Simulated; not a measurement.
# Pd4Be4, PBE: a self-consistent calculation at fixed positions

Program: an electronic-structure code (development build), plane waves with its own PAW datasets. The cell is a known structure type with other elements put in, then strained and with its atoms displaced. It was generated, and needn't be a real material.

## Input

Lengths are in Å, energies in eV and positions fractional. Keys for the starting density, mixing and convergence are left out.

```yaml
crystal:
  lattice:
    - [4.423829, -0.005493, -0.001559]
    - [-0.005493, 4.41061, 0.003038]
    - [-0.001559, 0.003038, 4.404435]
  atoms:
    - { symbol: Pd, position: [0.141923, 0.111933, 0.139224] }
    - { symbol: Pd, position: [0.33941, 0.838052, 0.659846] }
    - { symbol: Pd, position: [0.656432, 0.352257, 0.828814] }
    - { symbol: Pd, position: [0.810592, 0.636897, 0.318645] }
    - { symbol: Be, position: [0.816092, 0.835697, 0.8236] }
    - { symbol: Be, position: [0.673495, 0.189049, 0.301874] }
    - { symbol: Be, position: [0.393683, 0.670338, 0.142613] }
    - { symbol: Be, position: [0.100403, 0.353799, 0.61121] }
kpoints:
  mp_grid: { grid: [4, 4, 4], shift: [0.5, 0.5, 0.0] }
magnetization:
  spin_polarized: false
scf:
  occupations: { method: methfessel_paxton, width: 0.0425 }
  lower_state_search: "off"
hamiltonian:
  pseudopotentials: { kind: paw }
  xc: pbe
basis:
  ecutwfc: 420
```

## Result

- Free energy: -28264.4106 eV per cell, -3533.0513 eV per atom (its zero depends on the PAW datasets)
- Energy extrapolated to zero smearing: -28264.4105 eV per cell
- Valence electrons: 80
- k-points at the start of the run: 32
- Spin: not polarised

Electrons near each atom are the smooth valence density's integral over a sphere (radii in Å: Pd 1.40, Be 1.31). The spheres may overlap, only waves up to 11 Å⁻¹ are summed, and the values aren't ionic charges.

| Atom | Electrons |
|---|---|
| Pd 1 | 17.70 |
| Pd 2 | 17.70 |
| Pd 3 | 17.83 |
| Pd 4 | 17.92 |
| Be 5 | 2.53 |
| Be 6 | 2.68 |
| Be 7 | 2.77 |
| Be 8 | 2.38 |

Long-wave Fourier components of the smooth valence density, as its integral over the cell times exp(-iG·r), in electrons:

| h k l | d, Å | Re | Im |
|---|---|---|---|
| 1 0 0 | 4.424 | -1.33 | 2.71 |
| 0 1 0 | 4.411 | 0.29 | 2.38 |
| 0 0 1 | 4.404 | 2.36 | 0.47 |
| 1 -1 0 | 3.127 | 1.17 | -22.8 |
| 1 0 -1 | 3.122 | 0.02 | 19.5 |
| 1 0 1 | 3.120 | 5.42 | -20.1 |
| 1 1 0 | 3.120 | 5.71 | -26.8 |
| 0 1 1 | 3.119 | 4.33 | -18.4 |
| 0 1 -1 | 3.114 | 0.73 | -16.7 |
| 1 -1 -1 | 2.552 | 9.71 | 20.5 |
| 1 -1 1 | 2.548 | 7.05 | -24.5 |
| 1 1 1 | 2.546 | 3.81 | 19.9 |
| 1 1 -1 | 2.545 | 9.12 | -20.8 |
| 2 0 0 | 2.212 | -14.9 | -2.63 |

This state isn't known to be the ground state.
